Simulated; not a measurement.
# Mg4Ir4, PBE: a self-consistent calculation at fixed positions

Program: an electronic-structure code (development build), plane waves with its own PAW datasets. The cell is a known structure type with other elements put in, then strained and with its atoms displaced. It was generated, and needn't be a real material.

## Input

Lengths are in Å, energies in eV and positions fractional. Keys for the starting density, mixing and convergence are left out.

```yaml
crystal:
  lattice:
    - [2.163162, 3.706214, 0.029959]
    - [-2.070502, 3.652717, 0.001478]
    - [0.057191, 0.036446, 8.453419]
  atoms:
    - { symbol: Mg, position: [0.345947, 0.346537, 0.571904] }
    - { symbol: Mg, position: [0.652402, 0.661909, 0.091532] }
    - { symbol: Mg, position: [0.363783, 0.257072, 0.925327] }
    - { symbol: Mg, position: [0.688567, 0.631107, 0.418279] }
    - { symbol: Ir, position: [0.275002, 0.331079, 0.234419] }
    - { symbol: Ir, position: [0.681956, 0.667313, 0.757209] }
    - { symbol: Ir, position: [0.989529, 0.004675, 0.240442] }
    - { symbol: Ir, position: [0.966628, 0.026104, 0.750201] }
kpoints:
  mp_grid: { grid: [5, 5, 2], shift: [0.0, 0.0, 0.0] }
magnetization:
  spin_polarized: false
scf:
  occupations: { method: fermi_dirac }
  lower_state_search: "off"
hamiltonian:
  pseudopotentials: { kind: paw }
  xc: pbe
basis:
  ecutwfc: 420
```

## Result

- Free energy: -55436.1983 eV per cell, -6929.5248 eV per atom (its zero depends on the PAW datasets)
- Energy extrapolated to zero smearing: -55436.0963 eV per cell
- Valence electrons: 108
- k-points at the start of the run: 26
- Spin: not polarised

Electrons near each atom are the smooth valence density's integral over a sphere (radii in Å: Mg 1.40, Ir 1.40). The spheres may overlap, only waves up to 11 Å⁻¹ are summed, and the values aren't ionic charges.

| Atom | Electrons |
|---|---|
| Mg 1 | 9.14 |
| Mg 2 | 9.39 |
| Mg 3 | 9.33 |
| Mg 4 | 9.20 |
| Ir 5 | 16.51 |
| Ir 6 | 16.38 |
| Ir 7 | 16.37 |
| Ir 8 | 16.29 |

Long-wave Fourier components of the smooth valence density, as its integral over the cell times exp(-iG·r), in electrons:

| h k l | d, Å | Re | Im |
|---|---|---|---|
| 0 0 1 | 8.453 | 2.89 | -1.29 |
| 0 0 2 | 4.226 | -33.6 | -3.15 |
| 1 0 0 | 3.709 | -0.12 | 3.65 |
| 1 1 0 | 3.679 | -7.19 | -2.87 |
| 0 1 0 | 3.629 | -2.16 | -4.16 |
| 1 0 1 | 3.417 | -12.2 | -4.46 |
| 1 1 1 | 3.383 | 0.52 | 0.48 |
| 1 0 -1 | 3.377 | 9.07 | 2.48 |
| 1 1 -1 | 3.363 | -5.83 | -3.03 |
| 0 1 -1 | 3.344 | 9.94 | -3.52 |
| 0 1 1 | 3.326 | -0.82 | 1.32 |
| 0 0 3 | 2.817 | -7.23 | -0.62 |
| 1 0 2 | 2.810 | -24.0 | -3.28 |
| 1 1 2 | 2.786 | -10.2 | -0.18 |

This state isn't known to be the ground state.
